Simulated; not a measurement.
# Sc2Fe2O6, PBE +U: a self-consistent calculation at fixed positions

Program: an electronic-structure code (development build), plane waves with its own PAW datasets. The cell matches entry 4122825 of the Crystallography Open Database, at 1.000 times its volume per atom.

## Input

Lengths are in Å, energies in eV and positions fractional. Keys for the starting density, mixing and convergence are left out.

```yaml
crystal:
  lattice:
    - [2.59794024, 1.49992456, 4.64460804]
    - [-2.59794024, 1.49992456, 4.64460804]
    - [0.0, -2.99983911, 4.64460804]
  atoms:
    - { symbol: Sc, position: [0.2105, 0.2105, 0.2105] }
    - { symbol: Sc, position: [0.7105, 0.7105, 0.7105] }
    - { symbol: Fe, position: [0.0, 0.0, 0.0] }
    - { symbol: Fe, position: [0.5, 0.5, 0.5] }
    - { symbol: O, position: [0.1205, 0.3997, 0.7933] }
    - { symbol: O, position: [0.7933, 0.1205, 0.3997] }
    - { symbol: O, position: [0.3997, 0.7933, 0.1205] }
    - { symbol: O, position: [0.2933, 0.8997, 0.6205] }
    - { symbol: O, position: [0.8997, 0.6205, 0.2933] }
    - { symbol: O, position: [0.6205, 0.2933, 0.8997] }
kpoints:
  mp_grid: { grid: [4, 4, 4], shift: [0.5, 0.5, 0.5] }
magnetization:
  spin_polarized: true
scf:
  occupations: { method: fermi_dirac }
hamiltonian:
  pseudopotentials: { kind: paw }
  xc: pbe
  hubbard:
    projectors: all-electron-ortho-atomic
    sites: [{ species: Fe, l: d, u_eff: 3.7 }]
basis:
  ecutwfc: 420
```

## Result

- Free energy: -16642.8956 eV per cell, -1664.2896 eV per atom (its zero depends on the PAW datasets)
- Energy extrapolated to zero smearing: -16642.8956 eV per cell
- Valence electrons: 90
- k-points at the start of the run: 32 (the crystal's symmetry wasn't imposed)
- Spin: collinear
- Total spin moment of the cell: about 0.0 μB

Electrons near each atom are the smooth valence density's integral over a sphere (radii in Å: Sc 1.40, Fe 1.40, O 0.95). The spheres may overlap, only waves up to 11 Å⁻¹ are summed, and the values aren't ionic charges. The spin moments are the program's own, from other spheres that don't overlap.

| Atom | Electrons | Spin moment, μB |
|---|---|---|
| Sc 1 | 10.10 | 0.02 |
| Sc 2 | 10.10 | -0.02 |
| Fe 3 | 15.74 | 3.79 |
| Fe 4 | 15.74 | -3.79 |
| O 5 | 5.75 | -0.05 |
| O 6 | 5.75 | -0.05 |
| O 7 | 5.75 | -0.05 |
| O 8 | 5.75 | 0.05 |
| O 9 | 5.75 | 0.05 |
| O 10 | 5.75 | 0.05 |

Long-wave Fourier components of the smooth valence density, as its integral over the cell times exp(-iG·r), in electrons:

| h k l | d, Å | Re | Im |
|---|---|---|---|
| 1 1 0 | 3.780 | 14.0 | -10.1 |
| 0 1 1 | 3.780 | 14.0 | -10.1 |
| 1 0 1 | 3.780 | 14.0 | -10.1 |
| 1 2 1 | 2.755 | 24.5 | 9.40 |
| 2 1 1 | 2.755 | 24.5 | 9.40 |
| 1 1 2 | 2.755 | 24.5 | 9.40 |
| 1 -1 0 | 2.598 | 19.8 | 0.00 |
| 0 1 -1 | 2.598 | 19.8 | 0.00 |
| 1 0 -1 | 2.598 | 19.8 | 0.00 |
| 2 2 2 | 2.322 | 2.86 | 5.83 |
| 1 2 0 | 2.267 | 16.4 | -6.90 |
| 2 1 0 | 2.267 | -16.4 | 6.90 |
| 0 2 1 | 2.267 | -16.4 | 6.90 |
| 2 0 1 | 2.267 | 16.4 | -6.90 |

This state isn't known to be the ground state.
